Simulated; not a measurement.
# CuNiHg2, a composed functional +U: a self-consistent calculation at fixed positions

Program: an electronic-structure code (development build), plane waves with its own PAW datasets. The cell is a known structure type with other elements put in, at an estimated volume. It was generated, and needn't be a real material.

## Input

Lengths are in Å, energies in eV and positions fractional. Keys for the starting density, mixing and convergence are left out.

```yaml
crystal:
  lattice:
    - [4.033695, 0.0, 0.0]
    - [-2.016848, 3.493284, 0.0]
    - [0.0, 0.0, 5.116251]
  atoms:
    - { symbol: Cu, position: [0.0, 0.0, 0.0] }
    - { symbol: Ni, position: [0.0, 0.0, 0.5] }
    - { symbol: Hg, position: [0.33333, 0.66667, 0.2703] }
    - { symbol: Hg, position: [0.66667, 0.33333, 0.7297] }
kpoints:
  mp_grid: { grid: [5, 5, 4], shift: [0.0, 0.0, 0.0] }
magnetization:
  spin_polarized: false
scf:
  occupations: { method: methfessel_paxton, width: 0.0166 }
  lower_state_search: "off"
hamiltonian:
  pseudopotentials: { kind: paw }
  xc: { exchange: { rpbe: 0.6, pbe: 0.4 }, correlation: lda }
  hubbard:
    projectors: all-electron-ortho-atomic
    sites: [{ species: Hg, l: d, u_eff: 7.65 }]
basis:
  ecutwfc: 420
```

## Result

- Free energy: -40365.3624 eV per cell, -10091.3406 eV per atom (its zero depends on the PAW datasets)
- Energy extrapolated to zero smearing: -40365.3622 eV per cell
- Valence electrons: 77
- k-points at the start of the run: 17
- Spin: not polarised

Electrons near each atom are the smooth valence density's integral over a sphere (radii in Å: Cu 1.40, Ni 1.38, Hg 1.40). The spheres may overlap, only waves up to 11 Å⁻¹ are summed, and the values aren't ionic charges.

| Atom | Electrons |
|---|---|
| Cu 1 | 18.53 |
| Ni 2 | 17.70 |
| Hg 3 | 18.78 |
| Hg 4 | 18.78 |

Eigenvalues of the Hubbard occupation matrices (for one spin):

- Hg 3 5d: 0.99 0.99 1.00 1.00 1.00
- Hg 4 5d: 0.99 0.99 1.00 1.00 1.00

Long-wave Fourier components of the smooth valence density, as its integral over the cell times exp(-iG·r), in electrons:

| h k l | d, Å | Re | Im |
|---|---|---|---|
| 0 0 1 | 5.116 | -3.33 | 0.00 |
| 1 0 0 | 3.493 | 16.1 | 0.00 |
| 0 1 0 | 3.493 | 16.1 | 0.00 |
| 1 -1 0 | 3.493 | 16.1 | 0.00 |
| 1 0 1 | 2.885 | -18.3 | 0.00 |
| 1 0 -1 | 2.885 | 23.3 | 0.00 |
| 0 1 1 | 2.885 | 23.3 | 0.00 |
| 0 1 -1 | 2.885 | -18.3 | 0.00 |
| 1 -1 1 | 2.885 | 23.3 | 0.00 |
| 1 -1 -1 | 2.885 | -18.3 | 0.00 |
| 0 0 2 | 2.558 | 5.09 | 0.00 |
| 0 1 2 | 2.064 | 26.9 | 0.00 |
| 0 1 -2 | 2.064 | 34.0 | 0.00 |
| 1 0 2 | 2.064 | 34.0 | 0.00 |

This state isn't known to be the ground state.
